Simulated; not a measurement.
# YbGe2Ru2, r2SCAN0: a self-consistent calculation at fixed positions

Program: an electronic-structure code (development build), plane waves with its own PAW datasets. The cell is a known structure type with other elements put in, then strained and with its atoms displaced. It was generated, and needn't be a real material.

## Input

Lengths are in Å, energies in eV and positions fractional. Keys for the starting density, mixing and convergence are left out.

```yaml
crystal:
  lattice:
    - [2.118157, 3.741695, -0.0038]
    - [-2.102979, 3.732932, -0.076192]
    - [0.122454, -0.078122, 7.08092]
  atoms:
    - { symbol: Yb, position: [0.055987, 0.965743, 0.000679] }
    - { symbol: Ge, position: [0.315457, 0.337788, 0.23349] }
    - { symbol: Ge, position: [0.560902, 0.698737, 0.725114] }
    - { symbol: Ru, position: [0.305623, 0.41272, 0.676159] }
    - { symbol: Ru, position: [0.589891, 0.642042, 0.374011] }
kpoints:
  mp_grid: { grid: [3, 3, 2], shift: [0, 0, 0] }
magnetization:
  spin_polarized: false
scf:
  occupations: { method: gaussian, width: 0.0268 }
hamiltonian:
  pseudopotentials: { kind: paw }
  xc: r2scan0
basis:
  ecutwfc: 500
```

## Result

The hybrid ran on the mesh above. Its free energy and density were then corrected to a 5×5×3 mesh, by adding the change that an r2SCAN run showed between the two meshes.

- Free energy: -34179.9252 eV per cell, -6835.9850 eV per atom (its zero depends on the PAW datasets)
- Valence electrons: 84
- k-points at the start of the run: 10
- Spin: not polarised

Electrons near each atom are the smooth valence density's integral over a sphere (radii in Å: Yb 1.40, Ge 1.40, Ru 1.40). The spheres may overlap, only waves up to 11 Å⁻¹ are summed, and the values aren't ionic charges.

| Atom | Electrons |
|---|---|
| Yb 1 | 22.11 |
| Ge 2 | 12.99 |
| Ge 3 | 13.69 |
| Ru 4 | 15.30 |
| Ru 5 | 14.98 |

Long-wave Fourier components of the smooth valence density, as its integral over the cell times exp(-iG·r), in electrons:

| h k l | d, Å | Re | Im |
|---|---|---|---|
| 0 0 1 | 7.077 | 4.65 | 2.48 |
| 1 1 0 | 3.737 | 10.7 | -4.49 |
| 1 0 0 | 3.682 | -10.5 | -16.8 |
| 0 1 0 | 3.667 | -7.91 | 7.87 |
| 0 0 2 | 3.538 | -9.26 | -3.33 |
| 1 1 -1 | 3.334 | 15.2 | 0.34 |
| 0 1 -1 | 3.311 | 33.0 | -0.67 |
| 1 0 1 | 3.292 | 24.9 | -9.46 |
| 1 1 1 | 3.275 | 18.2 | 5.23 |
| 1 0 -1 | 3.240 | 25.2 | -4.81 |
| 0 1 1 | 3.203 | 17.6 | -3.21 |
| 0 1 -2 | 2.600 | 35.2 | 2.89 |
| 1 1 -2 | 2.598 | 7.81 | -8.89 |
| 1 0 2 | 2.576 | 16.0 | 2.63 |

This state isn't known to be the ground state.
